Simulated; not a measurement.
# P2Ag2K4, B3LYP5: a self-consistent calculation at fixed positions

Program: an electronic-structure code (development build), plane waves with its own PAW datasets. The cell is strained, with displaced atoms. It was generated, and needn't be a real material.

## Input

Lengths are in Å, energies in eV and positions fractional. Keys for the starting density, mixing and convergence are left out.

```yaml
crystal:
  lattice:
    - [4.939223, 3.947218, -0.158472]
    - [4.879218, -3.870688, -0.003815]
    - [0.098632, 0.119882, -6.26689]
  atoms:
    - { symbol: P, position: [0.270829, 0.736501, 0.742226] }
    - { symbol: P, position: [0.766379, 0.233082, 0.245593] }
    - { symbol: Ag, position: [0.503548, 0.485588, 0.985537] }
    - { symbol: Ag, position: [0.529255, 0.494724, 0.520045] }
    - { symbol: K, position: [0.709614, 0.928703, 0.748685] }
    - { symbol: K, position: [0.299931, 0.039359, 0.219099] }
    - { symbol: K, position: [0.975903, 0.689599, 0.249697] }
    - { symbol: K, position: [0.038706, 0.335482, 0.743578] }
kpoints:
  mp_grid: { grid: [2, 2, 2], shift: [0, 0, 0] }
magnetization:
  spin_polarized: false
scf:
  occupations: { method: fermi_dirac }
hamiltonian:
  pseudopotentials: { kind: paw }
  xc: b3lyp5
basis:
  ecutwfc: 420
```

## Result

The hybrid ran on the mesh above. Its free energy and density were then corrected to a 3×3×3 mesh, by adding the change that a BLYP run showed between the two meshes.

- Free energy: -22885.1837 eV per cell, -2860.6480 eV per atom (its zero depends on the PAW datasets)
- Valence electrons: 84
- k-points at the start of the run: 8
- Spin: not polarised

Electrons near each atom are the smooth valence density's integral over a sphere (radii in Å: P 1.39, Ag 1.40, K 1.40). The spheres may overlap, only waves up to 11 Å⁻¹ are summed, and the values aren't ionic charges.

| Atom | Electrons |
|---|---|
| P 1 | 4.51 |
| P 2 | 4.34 |
| Ag 3 | 18.09 |
| Ag 4 | 18.17 |
| K 5 | 7.83 |
| K 6 | 7.83 |
| K 7 | 7.84 |
| K 8 | 7.84 |

Long-wave Fourier components of the smooth valence density, as the integral over the cell of the density times exp(-iG·r), in electrons:

| h k l | d, Å | Re | Im |
|---|---|---|---|
| 0 0 1 | 6.261 | 1.09 | 3.82 |
| 1 0 0 | 6.156 | -23.5 | 2.99 |
| 0 1 0 | 6.070 | -26.5 | -0.20 |
| 1 1 0 | 4.907 | 23.0 | -1.02 |
| 1 0 1 | 4.504 | -4.41 | -7.41 |
| 0 1 -1 | 4.380 | 0.53 | 3.99 |
| 0 1 1 | 4.336 | 2.13 | -6.46 |
| 1 0 -1 | 4.283 | 2.74 | 0.45 |
| 1 1 1 | 3.923 | -0.08 | 3.57 |
| 1 -1 0 | 3.906 | 20.8 | -3.79 |
| 1 1 -1 | 3.804 | -0.44 | 1.11 |
| 1 -1 1 | 3.373 | -20.7 | 4.00 |
| 1 -1 -1 | 3.258 | 20.7 | -3.83 |
| 0 0 2 | 3.130 | 0.88 | -3.73 |

This state isn't known to be the ground state.
